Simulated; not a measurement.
# O6Re2Ba2, PBE: a self-consistent calculation at fixed positions

Program: an electronic-structure code (development build), plane waves with its own PAW datasets. The cell is a known structure type with other elements put in, then strained and with its atoms displaced. It was generated, and needn't be a real material.

## Input

Lengths are in Å, energies in eV and positions fractional. Keys for the starting density, mixing and convergence are left out.

```yaml
crystal:
  lattice:
    - [0.017459, 4.170602, 4.140705]
    - [4.156976, 0.028669, 4.129495]
    - [4.175243, 4.177659, 0.010402]
  atoms:
    - { symbol: O, position: [0.759583, 0.271619, 0.255315] }
    - { symbol: O, position: [0.220037, 0.773927, 0.246126] }
    - { symbol: O, position: [0.255519, 0.777395, 0.694858] }
    - { symbol: O, position: [0.75532, 0.220587, 0.757246] }
    - { symbol: O, position: [0.290568, 0.244071, 0.73928] }
    - { symbol: O, position: [0.74044, 0.753598, 0.22416] }
    - { symbol: Re, position: [0.484111, 0.569486, 0.489493] }
    - { symbol: Ba, position: [0.250108, 0.234449, 0.258902] }
    - { symbol: Ba, position: [0.769781, 0.71567, 0.778857] }
    - { symbol: Re, position: [0.002842, 0.030473, 0.996745] }
kpoints:
  mp_grid: { grid: [4, 4, 4], shift: [0.5, 0.5, 0.5] }
magnetization:
  spin_polarized: false
scf:
  occupations: { method: fermi_dirac }
  lower_state_search: "off"
hamiltonian:
  pseudopotentials: { kind: paw }
  xc: pbe
basis:
  ecutwfc: 420
```

## Result

- Free energy: -37042.0418 eV per cell, -3704.2042 eV per atom (its zero depends on the PAW datasets)
- Energy extrapolated to zero smearing: -37041.9433 eV per cell
- Valence electrons: 86
- k-points at the start of the run: 32
- Spin: not polarised

Electrons near each atom are the smooth valence density's integral over a sphere (radii in Å: O 0.95, Re 1.40, Ba 1.40). The spheres may overlap, only waves up to 11 Å⁻¹ are summed, and the values aren't ionic charges.

| Atom | Electrons |
|---|---|
| O 1 | 5.65 |
| O 2 | 5.70 |
| O 3 | 5.86 |
| O 4 | 5.62 |
| O 5 | 5.63 |
| O 6 | 5.76 |
| Re 7 | 14.45 |
| Ba 8 | 7.41 |
| Ba 9 | 7.42 |
| Re 10 | 13.77 |

Long-wave Fourier components of the smooth valence density, as its integral over the cell times exp(-iG·r), in electrons:

| h k l | d, Å | Re | Im |
|---|---|---|---|
| 1 1 1 | 4.812 | -4.70 | 0.82 |
| 0 0 1 | 4.796 | -0.28 | -0.89 |
| 1 0 0 | 4.786 | 0.51 | -1.04 |
| 0 1 0 | 4.769 | 2.51 | 2.35 |
| 1 0 1 | 4.160 | 20.3 | 4.35 |
| 0 1 1 | 4.157 | 19.8 | -4.73 |
| 1 1 0 | 4.130 | 19.6 | -6.86 |
| 1 1 2 | 2.953 | 13.7 | -4.30 |
| 2 1 1 | 2.938 | 13.7 | -5.19 |
| 1 0 -1 | 2.930 | 14.1 | 4.75 |
| 1 2 1 | 2.930 | 11.1 | -4.92 |
| 1 -1 0 | 2.928 | 12.2 | 1.69 |
| 0 1 -1 | 2.923 | 11.6 | -5.67 |
| 2 1 2 | 2.516 | -5.88 | -1.21 |

This state isn't known to be the ground state.
